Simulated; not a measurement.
# Co2As4, PBE: a self-consistent calculation at fixed positions

Program: an electronic-structure code (development build), plane waves with its own PAW datasets. The cell is a known structure type with other elements put in, then strained and with its atoms displaced. It was generated, and needn't be a real material.

## Input

Lengths are in Å, energies in eV and positions fractional. Keys for the starting density, mixing and convergence are left out.

```yaml
crystal:
  lattice:
    - [5.482441, 0.138238, 0.187622]
    - [0.154942, 6.287416, -0.129379]
    - [0.102847, -0.063274, 2.963285]
  atoms:
    - { symbol: Co, position: [0.980031, 0.014729, 0.126397] }
    - { symbol: Co, position: [0.559024, 0.442051, 0.53334] }
    - { symbol: As, position: [0.175061, 0.316379, 0.13925] }
    - { symbol: As, position: [0.811376, 0.659566, 0.957005] }
    - { symbol: As, position: [0.630595, 0.123213, 0.46769] }
    - { symbol: As, position: [0.301946, 0.868936, 0.369622] }
kpoints:
  mp_grid: { grid: [4, 3, 6], shift: [0.0, 0.5, 0.5] }
magnetization:
  spin_polarized: false
scf:
  occupations: { method: fermi_dirac }
  lower_state_search: "off"
hamiltonian:
  pseudopotentials: { kind: paw }
  xc: pbe
basis:
  ecutwfc: 420
```

## Result

- Free energy: -29675.2856 eV per cell, -4945.8809 eV per atom (its zero depends on the PAW datasets)
- Energy extrapolated to zero smearing: -29675.2147 eV per cell
- Valence electrons: 94
- k-points at the start of the run: 36
- Spin: not polarised

Electrons near each atom are the smooth valence density's integral over a sphere (radii in Å: Co 1.39, As 1.40). The spheres may overlap, only waves up to 11 Å⁻¹ are summed, and the values aren't ionic charges.

| Atom | Electrons |
|---|---|
| Co 1 | 17.28 |
| Co 2 | 16.97 |
| As 3 | 13.97 |
| As 4 | 13.95 |
| As 5 | 14.61 |
| As 6 | 14.13 |

Long-wave Fourier components of the smooth valence density, as its integral over the cell times exp(-iG·r), in electrons:

| h k l | d, Å | Re | Im |
|---|---|---|---|
| 0 1 0 | 6.277 | 7.02 | -7.58 |
| 1 0 0 | 5.467 | -1.28 | 5.18 |
| 1 1 0 | 4.233 | 11.3 | -0.99 |
| 1 -1 0 | 4.020 | 16.2 | -11.2 |
| 0 2 0 | 3.138 | 10.5 | 4.51 |
| 0 0 1 | 2.956 | -4.10 | -20.6 |
| 1 2 0 | 2.785 | 26.6 | 1.13 |
| 2 0 0 | 2.734 | 0.10 | -9.89 |
| 0 1 -1 | 2.721 | 5.92 | 22.6 |
| 1 0 1 | 2.680 | 19.9 | -10.5 |
| 1 -2 0 | 2.663 | -27.3 | 13.6 |
| 0 1 1 | 2.630 | -3.64 | -7.87 |
| 2 1 0 | 2.555 | -21.0 | -2.42 |
| 1 0 -1 | 2.527 | 44.9 | 8.38 |

This state isn't known to be the ground state.
